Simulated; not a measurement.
# Pd3Tm, PBE: a self-consistent calculation at fixed positions

Program: an electronic-structure code (development build), plane waves with its own PAW datasets. The cell matches entry 1537931 of the Crystallography Open Database, at 0.996 times its volume per atom.

## Input

Lengths are in Å, energies in eV and positions fractional. Keys for the starting density, mixing and convergence are left out.

```yaml
crystal:
  lattice:
    - [4.038537, 0.0, 0.0]
    - [0.0, 4.038537, 0.0]
    - [0.0, 0.0, 4.038537]
  atoms:
    - { symbol: Pd, position: [0.0, 0.5, 0.5] }
    - { symbol: Pd, position: [0.5, 0.0, 0.5] }
    - { symbol: Pd, position: [0.5, 0.5, 0.0] }
    - { symbol: Tm, position: [0.0, 0.0, 0.0] }
kpoints:
  mp_grid: { grid: [5, 5, 5], shift: [0.5, 0.5, 0.5] }
magnetization:
  spin_polarized: false
scf:
  occupations: { method: gaussian, width: 0.0769 }
  lower_state_search: "off"
hamiltonian:
  pseudopotentials: { kind: paw }
  xc: pbe
basis:
  ecutwfc: 420
```

## Result

- Free energy: -33832.2378 eV per cell, -8458.0595 eV per atom (its zero depends on the PAW datasets)
- Energy extrapolated to zero smearing: -33832.1937 eV per cell
- Valence electrons: 77
- k-points at the start of the run: 10
- Spin: not polarised

Electrons near each atom are the smooth valence density's integral over a sphere (radii in Å: Pd 1.40, Tm 1.40). The spheres may overlap, only waves up to 11 Å⁻¹ are summed, and the values aren't ionic charges.

| Atom | Electrons |
|---|---|
| Pd 1 | 17.37 |
| Pd 2 | 17.37 |
| Pd 3 | 17.37 |
| Tm 4 | 21.04 |

Long-wave Fourier components of the smooth valence density, as its integral over the cell times exp(-iG·r), in electrons:

| h k l | d, Å | Re | Im |
|---|---|---|---|
| 0 0 1 | 4.038 | 4.15 | 0.00 |
| 0 1 0 | 4.038 | 4.15 | 0.00 |
| 1 0 0 | 4.038 | 4.15 | 0.00 |
| 0 1 1 | 2.856 | 4.09 | 0.00 |
| 0 1 -1 | 2.856 | 4.09 | 0.00 |
| 1 0 1 | 2.856 | 4.09 | 0.00 |
| 1 0 -1 | 2.856 | 4.09 | 0.00 |
| 1 1 0 | 2.856 | 4.09 | 0.00 |
| 1 -1 0 | 2.856 | 4.09 | 0.00 |
| 1 1 1 | 2.332 | 40.5 | 0.00 |
| 1 1 -1 | 2.332 | 40.5 | 0.00 |
| 1 -1 1 | 2.332 | 40.5 | 0.00 |
| 1 -1 -1 | 2.332 | 40.5 | 0.00 |
| 0 0 2 | 2.019 | 34.2 | 0.00 |

This state isn't known to be the ground state.
